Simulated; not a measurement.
# RuBr, r2SCAN: a self-consistent calculation at fixed positions

Program: an electronic-structure code (development build), plane waves with its own PAW datasets. The cell is a known structure type with other elements put in, then strained and with its atoms displaced. It was generated, and needn't be a real material.

## Input

Lengths are in Å, energies in eV and positions fractional. Keys for the starting density, mixing and convergence are left out.

```yaml
crystal:
  lattice:
    - [0.013939, 2.842069, 2.829797]
    - [2.932971, -0.032279, 2.876015]
    - [2.896067, 2.851383, 0.004625]
  atoms:
    - { symbol: Ru, position: [0.98521, 0.010043, 0.000706] }
    - { symbol: Br, position: [0.278784, 0.24226, 0.250627] }
kpoints:
  mp_grid: { grid: [6, 5, 5], shift: [0.0, 0.0, 0.0] }
magnetization:
  spin_polarized: false
scf:
  occupations: { method: tetrahedron }
  lower_state_search: "off"
hamiltonian:
  pseudopotentials: { kind: paw }
  xc: r2scan
basis:
  ecutwfc: 500
```

## Result

- Free energy: -8681.3681 eV per cell, -4340.6840 eV per atom (its zero depends on the PAW datasets)
- Valence electrons: 23
- k-points at the start of the run: 76
- Spin: not polarised

Electrons near each atom are the smooth valence density's integral over a sphere (radii in Å: Ru 1.40, Br 1.40). The spheres may overlap, only waves up to 11 Å⁻¹ are summed, and the values aren't ionic charges.

| Atom | Electrons |
|---|---|
| Ru 1 | 15.08 |
| Br 2 | 6.38 |

Long-wave Fourier components of the smooth valence density, as its integral over the cell times exp(-iG·r), in electrons:

| h k l | d, Å | Re | Im |
|---|---|---|---|
| 0 1 0 | 3.362 | 10.8 | -4.03 |
| 1 1 1 | 3.312 | 10.9 | 3.51 |
| 0 0 1 | 3.306 | 10.5 | -3.30 |
| 1 0 0 | 3.291 | 9.85 | -2.17 |
| 0 1 1 | 2.907 | 6.80 | -0.78 |
| 1 0 1 | 2.863 | 6.77 | 1.33 |
| 1 1 0 | 2.850 | 6.76 | 0.62 |
| 1 2 1 | 2.053 | 6.95 | -0.31 |
| 1 -1 0 | 2.048 | 6.84 | 0.76 |
| 0 1 -1 | 2.034 | 6.81 | -0.31 |
| 1 1 2 | 2.032 | 6.82 | 0.01 |
| 1 0 -1 | 2.018 | 6.71 | 0.44 |
| 2 1 1 | 2.005 | 6.57 | 0.46 |
| 0 2 1 | 1.762 | 4.53 | -0.37 |

This state isn't known to be the ground state.
